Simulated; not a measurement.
# Au3Y3In3, r2SCAN: a self-consistent calculation at fixed positions

Program: an electronic-structure code (development build), plane waves with its own PAW datasets. The cell is a crystal's, with a point defect. It was generated, and needn't be a real material.

## Input

Lengths are in Å, energies in eV and positions fractional. Keys for the starting density, mixing and convergence are left out.

```yaml
crystal:
  lattice:
    - [3.487103, 6.689844, -0.035054]
    - [-3.78213, 6.860178, -0.121431]
    - [0.043879, -0.045896, 4.03126]
  atoms:
    - { symbol: Au, position: [0.278554, 0.347538, 0.012568] }
    - { symbol: Au, position: [0.642837, 0.682, 0.04522] }
    - { symbol: "Y", position: [0.624854, 0.405677, 0.524465] }
    - { symbol: In, position: [0.401003, 0.994985, 0.546098] }
    - { symbol: "Y", position: [0.988468, 0.585441, 0.508823] }
    - { symbol: Au, position: [0.98697, 0.02851, 0.549478] }
    - { symbol: "Y", position: [0.235023, 0.74615, 0.030031] }
    - { symbol: In, position: [0.786536, 0.953738, 0.984825] }
    - { symbol: In, position: [0.997192, 0.23703, 0.9436] }
kpoints:
  mp_grid: { grid: [3, 3, 5], shift: [0.0, 0.0, 0.5] }
magnetization:
  spin_polarized: false
scf:
  occupations: { method: fermi_dirac }
  lower_state_search: "off"
hamiltonian:
  pseudopotentials: { kind: paw }
  xc: r2scan
basis:
  ecutwfc: 500
```

## Result

- Free energy: -67907.9269 eV per cell, -7545.3252 eV per atom (its zero depends on the PAW datasets)
- Energy extrapolated to zero smearing: -67907.8516 eV per cell
- Valence electrons: 129
- k-points at the start of the run: 23
- Spin: not polarised

Electrons near each atom are the smooth valence density's integral over a sphere (radii in Å: Au 1.40, Y 1.40, In 1.40). The spheres may overlap, only waves up to 11 Å⁻¹ are summed, and the values aren't ionic charges.

| Atom | Electrons |
|---|---|
| Au 1 | 17.99 |
| Au 2 | 18.03 |
| Y 3 | 8.92 |
| In 4 | 11.43 |
| Y 5 | 8.93 |
| Au 6 | 18.39 |
| Y 7 | 9.07 |
| In 8 | 11.65 |
| In 9 | 11.94 |

Long-wave Fourier components of the smooth valence density, as its integral over the cell times exp(-iG·r), in electrons:

| h k l | d, Å | Re | Im |
|---|---|---|---|
| 1 1 0 | 6.768 | -1.49 | -8.16 |
| 0 1 0 | 6.523 | 7.47 | -0.50 |
| 1 0 0 | 6.284 | 11.4 | 0.55 |
| 0 0 1 | 4.030 | 16.8 | 6.19 |
| 1 2 0 | 3.912 | 18.9 | -2.58 |
| 2 1 0 | 3.758 | 25.5 | 13.2 |
| 1 -1 0 | 3.631 | 25.8 | 13.7 |
| 1 1 -1 | 3.497 | -16.9 | -0.26 |
| 0 1 -1 | 3.476 | -21.9 | -5.04 |
| 1 1 1 | 3.429 | -13.5 | 8.10 |
| 1 0 1 | 3.406 | -7.00 | 5.70 |
| 2 2 0 | 3.384 | 5.33 | -5.25 |
| 0 1 1 | 3.382 | -7.12 | 11.8 |
| 1 0 -1 | 3.379 | -7.47 | -8.57 |

This state isn't known to be the ground state.
